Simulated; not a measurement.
# Au2Re2O4, PBE +U: a self-consistent calculation at fixed positions

Program: an electronic-structure code (development build), plane waves with its own PAW datasets. The cell is a known structure type with other elements put in, at an estimated volume. It was generated, and needn't be a real material.

## Input

Lengths are in Å, energies in eV and positions fractional. Keys for the starting density, mixing and convergence are left out.

```yaml
crystal:
  lattice:
    - [2.887361, 0.0, 0.0]
    - [-1.443681, 2.500531, 0.0]
    - [0.0, 0.0, 11.344848]
  atoms:
    - { symbol: Au, position: [0.3333, 0.6667, 0.25], spin: 0.0 }
    - { symbol: Au, position: [0.6666, 0.3333, 0.75], spin: 0.0 }
    - { symbol: Re, position: [0.0, 0.0, 0.0], spin: 2.0 }
    - { symbol: Re, position: [0.0, 0.0, 0.5], spin: -2.0 }
    - { symbol: O, position: [0.3333, 0.6667, 0.0765], spin: 0.0 }
    - { symbol: O, position: [0.6666, 0.3333, 0.5765], spin: 0.0 }
    - { symbol: O, position: [0.3333, 0.6667, 0.4235], spin: 0.0 }
    - { symbol: O, position: [0.6667, 0.3334, 0.9235], spin: 0.0 }
kpoints:
  mp_grid: { grid: [7, 7, 2], shift: [0.0, 0.0, 0.0] }
magnetization:
  spin_polarized: true
scf:
  occupations: { method: cold, width: 0.2313 }
hamiltonian:
  pseudopotentials: { kind: paw }
  xc: pbe
  hubbard:
    projectors: all-electron-ortho-atomic
    sites: [{ species: Re, l: d, u_eff: 3.18 }]
    double_counting: amf
basis:
  ecutwfc: 420
```

## Result

- Free energy: -50291.0289 eV per cell, -6286.3786 eV per atom (its zero depends on the PAW datasets)
- Energy extrapolated to zero smearing: -50291.0280 eV per cell
- Valence electrons: 92
- k-points at the start of the run: 50
- Spin: collinear
- Total spin moment of the cell: about 0.0 μB

Electrons near each atom are the smooth valence density's integral over a sphere (radii in Å: Au 1.40, Re 1.40, O 0.95). The spheres may overlap, only waves up to 11 Å⁻¹ are summed, and the values aren't ionic charges. The spin moments are the program's own, from other spheres that don't overlap.

| Atom | Electrons | Spin moment, μB |
|---|---|---|
| Au 1 | 18.27 | 0.00 |
| Au 2 | 18.27 | 0.00 |
| Re 3 | 15.73 | 0.27 |
| Re 4 | 15.73 | -0.27 |
| O 5 | 6.17 | 0.04 |
| O 6 | 6.17 | -0.04 |
| O 7 | 6.17 | -0.04 |
| O 8 | 6.17 | 0.04 |

Long-wave Fourier components of the smooth valence density, as its integral over the cell times exp(-iG·r), in electrons:

| h k l | d, Å | Re | Im |
|---|---|---|---|
| 0 0 2 | 5.672 | 4.51 | 0.00 |
| 0 0 4 | 2.836 | 32.3 | 0.00 |
| 0 1 0 | 2.501 | -3.93 | 0.00 |
| 1 -1 0 | 2.501 | -3.89 | -0.01 |
| 1 0 0 | 2.501 | -3.93 | 0.00 |
| 0 1 1 | 2.442 | 22.3 | 0.00 |
| 0 1 -1 | 2.442 | -22.3 | 0.00 |
| 1 -1 1 | 2.442 | 22.3 | 0.01 |
| 1 -1 -1 | 2.442 | -22.3 | -0.01 |
| 1 0 1 | 2.442 | -22.3 | -0.01 |
| 1 0 -1 | 2.442 | 22.3 | 0.01 |
| 0 1 2 | 2.288 | 16.3 | 0.00 |
| 0 1 -2 | 2.288 | 16.3 | 0.00 |
| 1 -1 2 | 2.288 | 16.4 | 0.00 |

This state isn't known to be the ground state.
